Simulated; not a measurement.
# O2H2, B3LYP5: a self-consistent calculation at fixed positions

Program: an electronic-structure code (development build), plane waves with its own PAW datasets. The system is an isolated atom, molecule or cluster in a periodic box.

## Input

Lengths are in Å, energies in eV and positions fractional. Keys for the starting density, mixing and convergence are left out.

```yaml
crystal:
  lattice:
    - [10.450552, 0.0, 0.0]
    - [0.0, 11.173494, 0.0]
    - [0.0, 0.0, 11.361304]
  atoms:
    - { symbol: O, position: [0.541384893, 0.528481489, 0.565595871] }
    - { symbol: O, position: [0.488953391, 0.42894202, 0.493136264] }
    - { symbol: H, position: [0.47679781, 0.57105798, 0.578148662] }
    - { symbol: H, position: [0.458615107, 0.467624702, 0.421851338] }
kpoints:
  mp_grid: { grid: [1, 1, 1], shift: [0, 0, 0] }
magnetization:
  spin_polarized: false
scf:
  occupations: { method: fermi_dirac }
hamiltonian:
  pseudopotentials: { kind: paw }
  xc: b3lyp5
basis:
  ecutwfc: 420
```

## Result

- Free energy: -1164.8157 eV per cell, -291.2039 eV per atom (its zero depends on the PAW datasets)
- Valence electrons: 14
- k-points at the start of the run: 1
- Spin: not polarised

Electrons near each atom are the smooth valence density's integral over a sphere (radii in Å: O 0.95, H 0.66). The spheres may overlap, only waves up to 11 Å⁻¹ are summed, and the values aren't ionic charges.

| Atom | Electrons |
|---|---|
| O 1 | 5.92 |
| O 2 | 5.78 |
| H 3 | 1.47 |
| H 4 | 1.05 |

Long-wave Fourier components of the smooth valence density, as its integral over the cell times exp(-iG·r), in electrons:

| h k l | d, Å | Re | Im |
|---|---|---|---|
| 0 0 1 | 11.361 | -12.9 | 2.20 |
| 0 1 0 | 11.174 | -12.8 | -1.42 |
| 1 0 0 | 10.451 | -13.3 | 0.91 |
| 0 1 1 | 7.966 | 11.1 | -0.63 |
| 0 1 -1 | 7.966 | 12.6 | 3.59 |
| 1 0 1 | 7.691 | 11.7 | -2.84 |
| 1 0 -1 | 7.691 | 13.0 | 1.28 |
| 1 1 0 | 7.632 | 11.7 | 0.49 |
| 1 -1 0 | 7.632 | 12.7 | -2.31 |
| 1 1 1 | 6.335 | -9.50 | 1.22 |
| 1 1 -1 | 6.335 | -12.1 | -2.57 |
| 1 -1 1 | 6.335 | -11.7 | 4.29 |
| 1 -1 -1 | 6.335 | -11.6 | 0.18 |
| 0 0 2 | 5.681 | 10.2 | -3.67 |

This state isn't known to be the ground state.
